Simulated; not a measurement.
# MoO6CoSr2, PBE: a self-consistent calculation at fixed positions

Program: an electronic-structure code (development build), plane waves with its own PAW datasets. The cell is disordered. It was generated, and needn't be a real material.

## Input

Lengths are in Å, energies in eV and positions fractional. Keys for the starting density, mixing and convergence are left out.

```yaml
crystal:
  lattice:
    - [4.408341, -0.291717, 0.901914]
    - [1.51165, 5.044296, -0.471388]
    - [0.138245, 0.69002, 5.662523]
  atoms:
    - { symbol: Mo, position: [0.226647, 0.215815, 0.392104] }
    - { symbol: O, position: [0.758546, 0.361649, 0.629063] }
    - { symbol: O, position: [0.70484, 0.014618, 0.080567] }
    - { symbol: O, position: [0.570431, 0.26981, 0.896943] }
    - { symbol: O, position: [0.947848, 0.958736, 0.272562] }
    - { symbol: O, position: [0.220957, 0.478695, 0.753394] }
    - { symbol: O, position: [0.238462, 0.82925, 0.044288] }
    - { symbol: Co, position: [0.065606, 0.141298, 0.852642] }
    - { symbol: Sr, position: [0.680377, 0.85096, 0.68199] }
    - { symbol: Sr, position: [0.706186, 0.540474, 0.18843] }
kpoints:
  mp_grid: { grid: [4, 4, 3], shift: [0.5, 0.5, 0.5] }
magnetization:
  spin_polarized: false
scf:
  occupations: { method: methfessel_paxton, width: 0.0163 }
  lower_state_search: "off"
hamiltonian:
  pseudopotentials: { kind: paw }
  xc: pbe
basis:
  ecutwfc: 420
```

## Result

- Free energy: -20560.2795 eV per cell, -2056.0280 eV per atom (its zero depends on the PAW datasets)
- Energy extrapolated to zero smearing: -20560.2794 eV per cell
- Valence electrons: 87
- k-points at the start of the run: 24
- Spin: not polarised

Electrons near each atom are the smooth valence density's integral over a sphere (radii in Å: Mo 1.40, O 0.95, Co 1.39, Sr 1.40). The spheres may overlap, only waves up to 11 Å⁻¹ are summed, and the values aren't ionic charges.

| Atom | Electrons |
|---|---|
| Mo 1 | 12.39 |
| O 2 | 5.55 |
| O 3 | 5.57 |
| O 4 | 5.50 |
| O 5 | 5.53 |
| O 6 | 5.43 |
| O 7 | 5.50 |
| Co 8 | 16.80 |
| Sr 9 | 8.19 |
| Sr 10 | 8.16 |

Long-wave Fourier components of the smooth valence density, as the integral over the cell of the density times exp(-iG·r), in electrons:

| h k l | d, Å | Re | Im |
|---|---|---|---|
| 0 0 1 | 5.573 | 9.96 | 8.33 |
| 0 1 0 | 5.180 | 12.7 | -19.4 |
| 1 0 0 | 4.318 | 10.6 | -0.16 |
| 1 0 1 | 3.829 | 3.29 | 4.07 |
| 0 1 -1 | 3.812 | -0.96 | 2.64 |
| 0 1 1 | 3.776 | 15.9 | 0.64 |
| 1 1 0 | 3.695 | 1.63 | -10.3 |
| 1 1 1 | 3.362 | 15.1 | 0.55 |
| 1 0 -1 | 3.109 | -0.27 | -2.40 |
| 1 -1 0 | 3.035 | 17.3 | 5.00 |
| 1 1 -1 | 2.858 | 8.50 | -1.54 |
| 1 -1 1 | 2.857 | -13.3 | -0.98 |
| 0 0 2 | 2.787 | -8.93 | 7.71 |
| 1 0 2 | 2.607 | 12.8 | 8.18 |

This state isn't known to be the ground state. Spin polarisation was switched off, and a magnetic state may lie much lower.
